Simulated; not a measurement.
# Mg2Dy4Si4, PBE: a self-consistent calculation at fixed positions

Program: an electronic-structure code (development build), plane waves with its own PAW datasets. The cell is strained, with displaced atoms. It was generated, and needn't be a real material.

## Input

Lengths are in Å, energies in eV and positions fractional. Keys for the starting density, mixing and convergence are left out.

```yaml
crystal:
  lattice:
    - [7.243397, -0.040866, 0.002318]
    - [-0.040866, 7.219019, 0.011283]
    - [0.001361, 0.006624, 4.23922]
  atoms:
    - { symbol: Mg, position: [0.992833, 0.980239, 0.991666] }
    - { symbol: Mg, position: [0.512427, 0.478057, 0.968336] }
    - { symbol: Dy, position: [0.181226, 0.693244, 0.482046] }
    - { symbol: Dy, position: [0.321459, 0.166612, 0.496675] }
    - { symbol: Dy, position: [0.795097, 0.284701, 0.48441] }
    - { symbol: Dy, position: [0.707859, 0.821501, 0.546773] }
    - { symbol: Si, position: [0.40095, 0.91857, 0.990722] }
    - { symbol: Si, position: [0.123719, 0.410447, 0.040158] }
    - { symbol: Si, position: [0.61918, 0.142481, 0.971143] }
    - { symbol: Si, position: [0.855487, 0.589082, 0.983285] }
kpoints:
  mp_grid: { grid: [3, 3, 4], shift: [0.5, 0.5, 0.0] }
magnetization:
  spin_polarized: false
scf:
  occupations: { method: fermi_dirac }
  lower_state_search: "off"
hamiltonian:
  pseudopotentials: { kind: paw }
  xc: pbe
basis:
  ecutwfc: 420
```

## Result

- Free energy: -48802.5517 eV per cell, -4880.2552 eV per atom (its zero depends on the PAW datasets)
- Energy extrapolated to zero smearing: -48801.0195 eV per cell
- Valence electrons: 116
- k-points at the start of the run: 19
- Spin: not polarised

Electrons near each atom are the smooth valence density's integral over a sphere (radii in Å: Mg 1.40, Dy 1.40, Si 1.40). The spheres may overlap, only waves up to 11 Å⁻¹ are summed, and the values aren't ionic charges.

| Atom | Electrons |
|---|---|
| Mg 1 | 8.95 |
| Mg 2 | 9.04 |
| Dy 3 | 17.89 |
| Dy 4 | 17.95 |
| Dy 5 | 18.01 |
| Dy 6 | 17.95 |
| Si 7 | 3.45 |
| Si 8 | 3.32 |
| Si 9 | 3.67 |
| Si 10 | 3.42 |

Long-wave Fourier components of the smooth valence density, as its integral over the cell times exp(-iG·r), in electrons:

| h k l | d, Å | Re | Im |
|---|---|---|---|
| 1 0 0 | 7.243 | -0.66 | 3.88 |
| 0 1 0 | 7.219 | 6.09 | -1.20 |
| 1 -1 0 | 5.142 | -0.50 | -6.36 |
| 1 1 0 | 5.084 | 4.40 | 7.46 |
| 0 0 1 | 4.239 | -36.3 | 3.20 |
| 0 1 1 | 3.660 | -9.10 | 2.03 |
| 1 0 1 | 3.660 | -5.65 | -3.48 |
| 1 0 -1 | 3.658 | 4.81 | 3.87 |
| 0 1 -1 | 3.651 | -1.36 | -1.86 |
| 2 0 0 | 3.622 | -27.0 | 0.10 |
| 0 2 0 | 3.609 | -22.8 | -0.74 |
| 1 -1 -1 | 3.274 | 22.5 | -6.89 |
| 1 -1 1 | 3.268 | 18.7 | 7.41 |
| 1 1 1 | 3.260 | 15.8 | -6.52 |

This state isn't known to be the ground state.
